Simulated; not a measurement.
# Pd4Ge4Se4, a composed functional: a self-consistent calculation at fixed positions

Program: an electronic-structure code (development build), plane waves with its own PAW datasets. The cell is a known structure type with other elements put in, at an estimated volume. It was generated, and needn't be a real material.

## Input

Lengths are in Å, energies in eV and positions fractional. Keys for the starting density, mixing and convergence are left out.

```yaml
crystal:
  lattice:
    - [5.997494, 0.0, 0.0]
    - [0.0, 5.997494, 0.0]
    - [0.0, 0.0, 5.997494]
  atoms:
    - { symbol: Pd, position: [0.2539, 0.7461, 0.2461] }
    - { symbol: Pd, position: [0.2461, 0.2539, 0.7461] }
    - { symbol: Pd, position: [0.7539, 0.7539, 0.7539] }
    - { symbol: Pd, position: [0.7461, 0.2461, 0.2539] }
    - { symbol: Ge, position: [0.12677, 0.12677, 0.12677] }
    - { symbol: Ge, position: [0.37323, 0.87323, 0.62677] }
    - { symbol: Ge, position: [0.62677, 0.37323, 0.87323] }
    - { symbol: Ge, position: [0.87323, 0.62677, 0.37323] }
    - { symbol: Se, position: [0.63232, 0.86768, 0.13232] }
    - { symbol: Se, position: [0.86768, 0.13232, 0.63232] }
    - { symbol: Se, position: [0.13232, 0.63232, 0.86768] }
    - { symbol: Se, position: [0.36768, 0.36768, 0.36768] }
kpoints:
  mp_grid: { grid: [3, 3, 3], shift: [0.0, 0.0, 0.0] }
magnetization:
  spin_polarized: false
scf:
  occupations: { method: methfessel_paxton, width: 0.0503 }
  lower_state_search: "off"
hamiltonian:
  pseudopotentials: { kind: paw }
  xc:
    exchange: { pbe: { weight: 1.0, kappa: 0.516, mu: 0.1914 } }
    correlation: lda
basis:
  ecutwfc: 420
```

## Result

- Free energy: -67193.2754 eV per cell, -5599.4396 eV per atom (its zero depends on the PAW datasets)
- Energy extrapolated to zero smearing: -67193.2745 eV per cell
- Valence electrons: 192
- k-points at the start of the run: 4
- Spin: not polarised

Electrons near each atom are the smooth valence density's integral over a sphere (radii in Å: Pd 1.40, Ge 1.40, Se 1.40). The spheres may overlap, only waves up to 11 Å⁻¹ are summed, and the values aren't ionic charges.

| Atom | Electrons |
|---|---|
| Pd 1 | 17.65 |
| Pd 2 | 17.65 |
| Pd 3 | 17.65 |
| Pd 4 | 17.65 |
| Ge 5 | 13.04 |
| Ge 6 | 13.04 |
| Ge 7 | 13.04 |
| Ge 8 | 13.04 |
| Se 9 | 15.30 |
| Se 10 | 15.30 |
| Se 11 | 15.30 |
| Se 12 | 15.30 |

Long-wave Fourier components of the smooth valence density, as its integral over the cell times exp(-iG·r), in electrons:

| h k l | d, Å | Re | Im |
|---|---|---|---|
| 0 1 1 | 4.241 | 0.00 | 4.48 |
| 0 1 -1 | 4.241 | 0.00 | 4.48 |
| 1 0 1 | 4.241 | 0.00 | 4.48 |
| 1 0 -1 | 4.241 | 0.00 | -4.48 |
| 1 1 0 | 4.241 | 0.00 | 4.48 |
| 1 -1 0 | 4.241 | 0.00 | 4.48 |
| 1 1 1 | 3.463 | -0.31 | -17.2 |
| 1 1 -1 | 3.463 | -0.31 | 17.2 |
| 1 -1 1 | 3.463 | -0.31 | 17.2 |
| 1 -1 -1 | 3.463 | -0.31 | -17.2 |
| 0 0 2 | 2.999 | -51.5 | 0.00 |
| 0 2 0 | 2.999 | -51.5 | 0.00 |
| 2 0 0 | 2.999 | -51.5 | 0.00 |
| 0 1 2 | 2.682 | 0.00 | -52.2 |

This state isn't known to be the ground state.
